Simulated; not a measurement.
# SbIn, a composed functional: a self-consistent calculation at fixed positions

Program: an electronic-structure code (development build), plane waves with its own PAW datasets. The cell matches entry 1538815 of the Crystallography Open Database, at 1.037 times its volume per atom.

## Input

Lengths are in Å, energies in eV and positions fractional. Keys for the starting density, mixing and convergence are left out.

```yaml
crystal:
  lattice:
    - [0.0, 3.28307459, 3.28307459]
    - [3.28307459, 0.0, 3.28307459]
    - [3.28307459, 3.28307459, 0.0]
  atoms:
    - { symbol: Sb, position: [0.25, 0.25, 0.25] }
    - { symbol: In, position: [0.0, 0.0, 0.0] }
kpoints:
  mp_grid: { grid: [5, 5, 5], shift: [0.0, 0.0, 0.0] }
magnetization:
  spin_polarized: false
scf:
  occupations: { method: methfessel_paxton, width: 0.098 }
  lower_state_search: "off"
hamiltonian:
  pseudopotentials: { kind: paw }
  xc:
    exchange: { pbe: { weight: 1.0, kappa: 1.064, mu: 0.1219 } }
    correlation: lyp
basis:
  ecutwfc: 420
```

## Result

- Free energy: -11907.2031 eV per cell, -5953.6016 eV per atom (its zero depends on the PAW datasets)
- Energy extrapolated to zero smearing: -11907.2030 eV per cell
- Valence electrons: 28
- k-points at the start of the run: 10
- Spin: not polarised

Electrons near each atom are the smooth valence density's integral over a sphere (radii in Å: Sb 1.40, In 1.40). The spheres may overlap, only waves up to 11 Å⁻¹ are summed, and the values aren't ionic charges.

| Atom | Electrons |
|---|---|
| Sb 1 | 13.19 |
| In 2 | 11.49 |

Long-wave Fourier components of the smooth valence density, as its integral over the cell times exp(-iG·r), in electrons:

| h k l | d, Å | Re | Im |
|---|---|---|---|
| 0 1 0 | 3.791 | 9.00 | -10.6 |
| 1 0 0 | 3.791 | 9.00 | -10.6 |
| 0 0 1 | 3.791 | 9.00 | -10.6 |
| 1 1 1 | 3.791 | 9.00 | 10.6 |
| 1 1 0 | 3.283 | -1.42 | 0.00 |
| 0 1 1 | 3.283 | -1.42 | 0.00 |
| 1 0 1 | 3.283 | -1.42 | 0.00 |
| 1 2 1 | 2.321 | 12.7 | 0.00 |
| 1 -1 0 | 2.321 | 12.7 | 0.00 |
| 2 1 1 | 2.321 | 12.7 | 0.00 |
| 0 1 -1 | 2.321 | 12.7 | 0.00 |
| 1 0 -1 | 2.321 | 12.7 | 0.00 |
| 1 1 2 | 2.321 | 12.7 | 0.00 |
| 0 2 1 | 1.980 | 4.61 | 5.71 |

This state isn't known to be the ground state.
